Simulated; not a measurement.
# Ba4Ge2V2N2, BLYP +U: a self-consistent calculation at fixed positions

Program: an electronic-structure code (development build), plane waves with its own PAW datasets. The cell is a known structure type with other elements put in, at an estimated volume. It was generated, and needn't be a real material.

## Input

Lengths are in Å, energies in eV and positions fractional. Keys for the starting density, mixing and convergence are left out.

```yaml
crystal:
  lattice:
    - [7.258931, 0.0, 0.0]
    - [0.0, 4.215768, 0.0]
    - [-3.016477, 0.0, 8.825494]
  atoms:
    - { symbol: Ba, position: [0.7962, 0.25, 0.0384] }
    - { symbol: Ba, position: [0.2038, 0.75, 0.9616] }
    - { symbol: Ba, position: [0.8108, 0.25, 0.6173] }
    - { symbol: Ba, position: [0.1892, 0.75, 0.3827] }
    - { symbol: Ge, position: [0.3403, 0.25, 0.7034] }
    - { symbol: Ge, position: [0.6597, 0.75, 0.2966] }
    - { symbol: V, position: [0.4609, 0.25, 0.2464], spin: 2.0 }
    - { symbol: V, position: [0.5391, 0.75, 0.7536], spin: 2.0 }
    - { symbol: "N", position: [0.185, 0.25, 0.174] }
    - { symbol: "N", position: [0.815, 0.75, 0.826] }
kpoints:
  mp_grid: { grid: [3, 4, 2], shift: [0.0, 0.5, 0.0] }
magnetization:
  spin_polarized: true
scf:
  occupations: { method: fermi_dirac }
hamiltonian:
  pseudopotentials: { kind: paw }
  xc: blyp
  hubbard:
    projectors: all-electron-ortho-atomic
    sites: [{ species: V, l: d, u_eff: 6.6 }]
    double_counting: amf
basis:
  ecutwfc: 420
```

## Result

- Free energy: -39102.7913 eV per cell, -3910.2791 eV per atom (its zero depends on the PAW datasets)
- Energy extrapolated to zero smearing: -39102.7455 eV per cell
- Valence electrons: 104
- k-points at the start of the run: 12 (the crystal's symmetry wasn't imposed)
- Spin: collinear
- Total spin moment of the cell: about 0.0 μB

Electrons near each atom are the smooth valence density's integral over a sphere (radii in Å: Ba 1.40, Ge 1.40, V 1.40, N 1.02). The spheres may overlap, only waves up to 11 Å⁻¹ are summed, and the values aren't ionic charges. The spin moments are the program's own, from other spheres that don't overlap.

| Atom | Electrons | Spin moment, μB |
|---|---|---|
| Ba 1 | 7.41 | 0.00 |
| Ba 2 | 7.41 | 0.00 |
| Ba 3 | 7.38 | 0.00 |
| Ba 4 | 7.38 | 0.00 |
| Ge 5 | 13.06 | -0.09 |
| Ge 6 | 13.06 | -0.09 |
| V 7 | 12.35 | 0.22 |
| V 8 | 12.35 | 0.22 |
| N 9 | 4.80 | -0.04 |
| N 10 | 4.80 | -0.04 |

Long-wave Fourier components of the smooth valence density, as its integral over the cell times exp(-iG·r), in electrons:

| h k l | d, Å | Re | Im |
|---|---|---|---|
| 0 0 1 | 8.825 | 1.30 | 0.00 |
| 1 0 0 | 6.869 | -22.8 | 0.00 |
| 1 0 -1 | 6.542 | 3.93 | 0.00 |
| 1 0 1 | 4.730 | 7.02 | 0.00 |
| 1 0 -2 | 4.419 | 33.8 | 0.00 |
| 0 0 2 | 4.413 | -33.9 | 0.00 |
| 0 1 1 | 3.804 | -1.26 | 0.00 |
| 0 1 -1 | 3.804 | 1.20 | 0.00 |
| 2 0 -1 | 3.621 | 16.2 | 0.00 |
| 1 1 0 | 3.593 | -12.7 | 0.00 |
| 1 -1 0 | 3.593 | 12.9 | 0.00 |
| 1 1 -1 | 3.544 | -1.79 | 0.00 |
| 1 -1 -1 | 3.544 | 1.73 | 0.00 |
| 2 0 0 | 3.434 | -11.7 | 0.00 |

This state isn't known to be the ground state.
